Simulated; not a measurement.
# Si2Co2Sm, PBE: a self-consistent calculation at fixed positions

Program: an electronic-structure code (development build), plane waves with its own PAW datasets. The cell is a known structure type with other elements put in, then strained and with its atoms displaced. It was generated, and needn't be a real material.

## Input

Lengths are in Å, energies in eV and positions fractional. Keys for the starting density, mixing and convergence are left out.

```yaml
crystal:
  lattice:
    - [0.028493, 3.990413, -0.018574]
    - [4.014137, 0.028493, 0.016026]
    - [1.999531, 2.034699, -5.33969]
  atoms:
    - { symbol: Si, position: [0.375216, 0.384612, 0.252334] }
    - { symbol: Si, position: [0.647691, 0.612742, 0.749068] }
    - { symbol: Co, position: [0.743905, 0.249608, 0.500513] }
    - { symbol: Co, position: [0.251925, 0.769731, 0.498454] }
    - { symbol: Sm, position: [0.011129, 0.001398, 0.996896] }
kpoints:
  mp_grid: { grid: [5, 5, 4], shift: [0.0, 0.5, 0.5] }
magnetization:
  spin_polarized: false
scf:
  occupations: { method: fermi_dirac }
  lower_state_search: "off"
hamiltonian:
  pseudopotentials: { kind: paw }
  xc: pbe
basis:
  ecutwfc: 420
```

## Result

- Free energy: -19767.1478 eV per cell, -3953.4296 eV per atom (its zero depends on the PAW datasets)
- Energy extrapolated to zero smearing: -19766.7103 eV per cell
- Valence electrons: 58
- k-points at the start of the run: 50
- Spin: not polarised

Electrons near each atom are the smooth valence density's integral over a sphere (radii in Å: Si 1.40, Co 1.39, Sm 1.40). The spheres may overlap, only waves up to 11 Å⁻¹ are summed, and the values aren't ionic charges.

| Atom | Electrons |
|---|---|
| Si 1 | 3.48 |
| Si 2 | 3.50 |
| Co 3 | 16.71 |
| Co 4 | 16.71 |
| Sm 5 | 13.66 |

Long-wave Fourier components of the smooth valence density, as its integral over the cell times exp(-iG·r), in electrons:

| h k l | d, Å | Re | Im |
|---|---|---|---|
| 0 0 1 | 5.338 | -18.0 | 0.15 |
| 0 1 0 | 3.767 | 9.55 | -0.22 |
| 1 0 1 | 3.749 | 8.31 | -0.31 |
| 0 1 1 | 3.747 | 6.58 | 0.19 |
| 1 0 0 | 3.726 | 7.39 | -0.57 |
| 1 1 1 | 2.850 | -14.5 | 0.47 |
| 1 -1 0 | 2.810 | -14.5 | -2.45 |
| 0 1 -1 | 2.674 | 6.96 | -0.09 |
| 0 0 2 | 2.669 | 29.6 | 0.47 |
| 1 0 2 | 2.668 | 8.29 | -0.33 |
| 0 1 2 | 2.652 | 9.83 | 0.17 |
| 1 0 -1 | 2.643 | 9.30 | -0.75 |
| 1 1 2 | 2.515 | 29.7 | -1.21 |
| 1 1 0 | 2.513 | 29.6 | -1.63 |

This state isn't known to be the ground state.
